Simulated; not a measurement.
# Au4Cr4S8, r2SCAN: a self-consistent calculation at fixed positions

Program: an electronic-structure code (development build), plane waves with its own PAW datasets. The cell is strained, with displaced atoms. It was generated, and needn't be a real material.

## Input

Lengths are in Å, energies in eV and positions fractional. Keys for the starting density, mixing and convergence are left out.

```yaml
crystal:
  lattice:
    - [5.325394, 3.114629, 0.024736]
    - [-3.342811, 5.869941, -0.194154]
    - [0.228858, 3.815124, 6.855976]
  atoms:
    - { symbol: Au, position: [0.170598, 0.273679, 0.481641] }
    - { symbol: Au, position: [0.185343, 0.73167, 0.512613] }
    - { symbol: Au, position: [0.66357, 0.013363, 0.497972] }
    - { symbol: Au, position: [0.698896, 0.50829, 0.486741] }
    - { symbol: Cr, position: [0.172285, 0.270436, 0.978691] }
    - { symbol: Cr, position: [0.16927, 0.768936, 0.965255] }
    - { symbol: Cr, position: [0.622176, 0.960775, 0.00942] }
    - { symbol: Cr, position: [0.679323, 0.505543, 0.986959] }
    - { symbol: S, position: [0.022703, 0.117407, 0.830395] }
    - { symbol: S, position: [0.023462, 0.585053, 0.814503] }
    - { symbol: S, position: [0.554082, 0.855251, 0.772613] }
    - { symbol: S, position: [0.58533, 0.346562, 0.823699] }
    - { symbol: S, position: [0.237622, 0.435501, 0.167424] }
    - { symbol: S, position: [0.288366, 0.889962, 0.163926] }
    - { symbol: S, position: [0.740392, 0.131091, 0.196552] }
    - { symbol: S, position: [0.762206, 0.660453, 0.164136] }
kpoints:
  mp_grid: { grid: [3, 3, 3], shift: [0.0, 0.0, 0.0] }
magnetization:
  spin_polarized: false
scf:
  occupations: { method: fermi_dirac, width: 0.0518 }
  lower_state_search: "off"
hamiltonian:
  pseudopotentials: { kind: paw }
  xc: r2scan
basis:
  ecutwfc: 500
```

## Result

- Free energy: -73431.7199 eV per cell, -4589.4825 eV per atom (its zero depends on the PAW datasets)
- Energy extrapolated to zero smearing: -73431.6440 eV per cell
- Valence electrons: 180
- k-points at the start of the run: 14
- Spin: not polarised

Electrons near each atom are the smooth valence density's integral over a sphere (radii in Å: Au 1.40, Cr 1.40, S 1.32). The spheres may overlap, only waves up to 11 Å⁻¹ are summed, and the values aren't ionic charges.

| Atom | Electrons |
|---|---|
| Au 1 | 17.93 |
| Au 2 | 18.01 |
| Au 3 | 18.57 |
| Au 4 | 17.94 |
| Cr 5 | 13.53 |
| Cr 6 | 13.59 |
| Cr 7 | 13.93 |
| Cr 8 | 13.91 |
| S 9 | 5.54 |
| S 10 | 5.91 |
| S 11 | 6.23 |
| S 12 | 5.61 |
| S 13 | 5.65 |
| S 14 | 5.68 |
| S 15 | 5.69 |
| S 16 | 5.72 |

Long-wave Fourier components of the smooth valence density, as its integral over the cell times exp(-iG·r), in electrons:

| h k l | d, Å | Re | Im |
|---|---|---|---|
| 0 0 1 | 6.936 | -0.95 | 3.25 |
| 0 1 0 | 6.209 | -5.36 | 3.80 |
| 0 1 1 | 5.934 | 0.11 | 2.66 |
| 1 0 0 | 5.900 | -1.56 | 1.01 |
| 1 0 1 | 5.327 | 0.53 | 1.33 |
| 1 1 1 | 4.536 | -0.88 | -1.98 |
| 1 -1 0 | 4.521 | -9.75 | 4.57 |
| 1 1 0 | 4.069 | -10.0 | -3.18 |
| 1 0 -1 | 3.960 | -4.08 | -4.36 |
| 0 1 -1 | 3.921 | 4.67 | 3.68 |
| 1 -1 -1 | 3.903 | 1.56 | -1.17 |
| 0 1 2 | 3.716 | 3.12 | -3.83 |
| 1 -1 1 | 3.682 | 7.26 | -5.73 |
| 1 1 2 | 3.572 | -1.97 | -1.56 |

This state isn't known to be the ground state.
